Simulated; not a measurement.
# HfF6Rb2, a composed functional: a self-consistent calculation at fixed positions

Program: an electronic-structure code (development build), plane waves with its own PAW datasets. The cell is disordered. It was generated, and needn't be a real material.

## Input

Lengths are in Å, energies in eV and positions fractional. Keys for the starting density, mixing and convergence are left out.

```yaml
crystal:
  lattice:
    - [5.521484, -0.533163, 0.525579]
    - [0.366333, 5.174707, -0.047519]
    - [-0.933109, -0.098266, 5.80405]
  atoms:
    - { symbol: Hf, position: [0.618744, 0.012913, 0.841722] }
    - { symbol: F, position: [0.44928, 0.621084, 0.587269] }
    - { symbol: F, position: [0.8459, 0.076356, 0.215055] }
    - { symbol: F, position: [0.068153, 0.033099, 0.876843] }
    - { symbol: F, position: [0.229626, 0.798642, 0.711065] }
    - { symbol: F, position: [0.760709, 0.809101, 0.361251] }
    - { symbol: F, position: [0.330968, 0.372246, 0.738029] }
    - { symbol: Rb, position: [0.977372, 0.536457, 0.017181] }
    - { symbol: Rb, position: [0.331986, 0.072045, 0.337209] }
kpoints:
  mp_grid: { grid: [3, 4, 3], shift: [0.0, 0.0, 0.0] }
magnetization:
  spin_polarized: false
scf:
  occupations: { method: cold, width: 0.0666 }
  lower_state_search: "off"
hamiltonian:
  pseudopotentials: { kind: paw }
  xc:
    exchange: { pbe: { weight: 1.0, kappa: 0.773, mu: 0.2223 } }
    correlation: lda
basis:
  ecutwfc: 420
```

## Result

- Free energy: -27329.0765 eV per cell, -3036.5641 eV per atom (its zero depends on the PAW datasets)
- Energy extrapolated to zero smearing: -27329.0766 eV per cell
- Valence electrons: 86
- k-points at the start of the run: 19
- Spin: not polarised

Electrons near each atom are the smooth valence density's integral over a sphere (radii in Å: Hf 1.40, F 0.96, Rb 1.40). The spheres may overlap, only waves up to 11 Å⁻¹ are summed, and the values aren't ionic charges.

| Atom | Electrons |
|---|---|
| Hf 1 | 23.41 |
| F 2 | 6.64 |
| F 3 | 6.67 |
| F 4 | 6.67 |
| F 5 | 6.66 |
| F 6 | 6.64 |
| F 7 | 6.66 |
| Rb 8 | 7.50 |
| Rb 9 | 7.49 |

Long-wave Fourier components of the smooth valence density, as its integral over the cell times exp(-iG·r), in electrons:

| h k l | d, Å | Re | Im |
|---|---|---|---|
| 0 0 1 | 5.864 | 9.65 | 21.7 |
| 1 0 0 | 5.559 | -11.3 | 5.16 |
| 0 1 0 | 5.182 | 28.6 | 4.55 |
| 1 0 -1 | 4.169 | 0.31 | 25.4 |
| 0 1 -1 | 3.960 | 12.0 | -13.6 |
| 1 0 1 | 3.912 | 16.9 | -6.18 |
| 1 -1 0 | 3.846 | -4.98 | 15.7 |
| 0 1 1 | 3.811 | 9.30 | -2.99 |
| 1 1 0 | 3.737 | -8.47 | 15.5 |
| 1 1 -1 | 3.258 | 2.71 | 5.31 |
| 1 -1 -1 | 3.239 | -5.23 | 12.7 |
| 1 -1 1 | 3.194 | -19.9 | -7.78 |
| 1 1 1 | 3.055 | -16.1 | 9.23 |
| 0 0 2 | 2.932 | -18.1 | 18.7 |

This state isn't known to be the ground state.
